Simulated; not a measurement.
# O, a composed functional: a self-consistent calculation at fixed positions

Program: an electronic-structure code (development build), plane waves with its own PAW datasets. The system is an isolated atom, molecule or cluster in a periodic box.

## Input

Lengths are in Å, energies in eV and positions fractional. Keys for the starting density, mixing and convergence are left out.

```yaml
crystal:
  lattice:
    - [9.234098, 0.0, 0.0]
    - [0.0, 8.738974, 0.0]
    - [0.0, 0.0, 10.818701]
  atoms:
    - { symbol: O, position: [0.796716, 0.092329, 0.940171] }
kpoints:
  mp_grid: { grid: [1, 1, 1], shift: [0.0, 0.0, 0.0] }
magnetization:
  spin_polarized: false
scf:
  occupations: { method: fermi_dirac, width: 0.0307 }
  lower_state_search: "off"
hamiltonian:
  pseudopotentials: { kind: paw }
  xc: { exchange: { rpw86: 0.81, b88: 0.19 }, correlation: pbesol }
basis:
  ecutwfc: 420
```

## Result

- Free energy: -566.3400 eV per cell, -566.3400 eV per atom (its zero depends on the PAW datasets)
- Energy extrapolated to zero smearing: -566.2813 eV per cell
- Valence electrons: 6
- k-points at the start of the run: 1
- Spin: not polarised

Electrons near each atom are the smooth valence density's integral over a sphere (radii in Å: O 0.95). The spheres may overlap, only waves up to 11 Å⁻¹ are summed, and the values aren't ionic charges.

| Atom | Electrons |
|---|---|
| O 1 | 5.00 |

Long-wave Fourier components of the smooth valence density, as its integral over the cell times exp(-iG·r), in electrons:

| h k l | d, Å | Re | Im |
|---|---|---|---|
| 0 0 1 | 10.819 | 5.41 | 2.14 |
| 1 0 0 | 9.234 | 1.67 | 5.51 |
| 0 1 0 | 8.739 | 4.79 | -3.14 |
| 1 0 1 | 7.024 | -0.46 | 5.57 |
| 1 0 -1 | 7.024 | 3.47 | 4.38 |
| 0 1 1 | 6.798 | 5.44 | -1.13 |
| 0 1 -1 | 6.798 | 3.21 | -4.54 |
| 1 1 0 | 6.347 | 4.22 | 3.53 |
| 1 -1 0 | 6.347 | -1.55 | 5.28 |
| 1 1 1 | 5.475 | 2.55 | 4.69 |
| 1 1 -1 | 5.475 | 5.07 | 1.69 |
| 1 -1 1 | 5.475 | -3.29 | 4.21 |
| 1 -1 -1 | 5.475 | 0.48 | 5.32 |
| 0 0 2 | 5.409 | 3.89 | 3.64 |

This state isn't known to be the ground state.
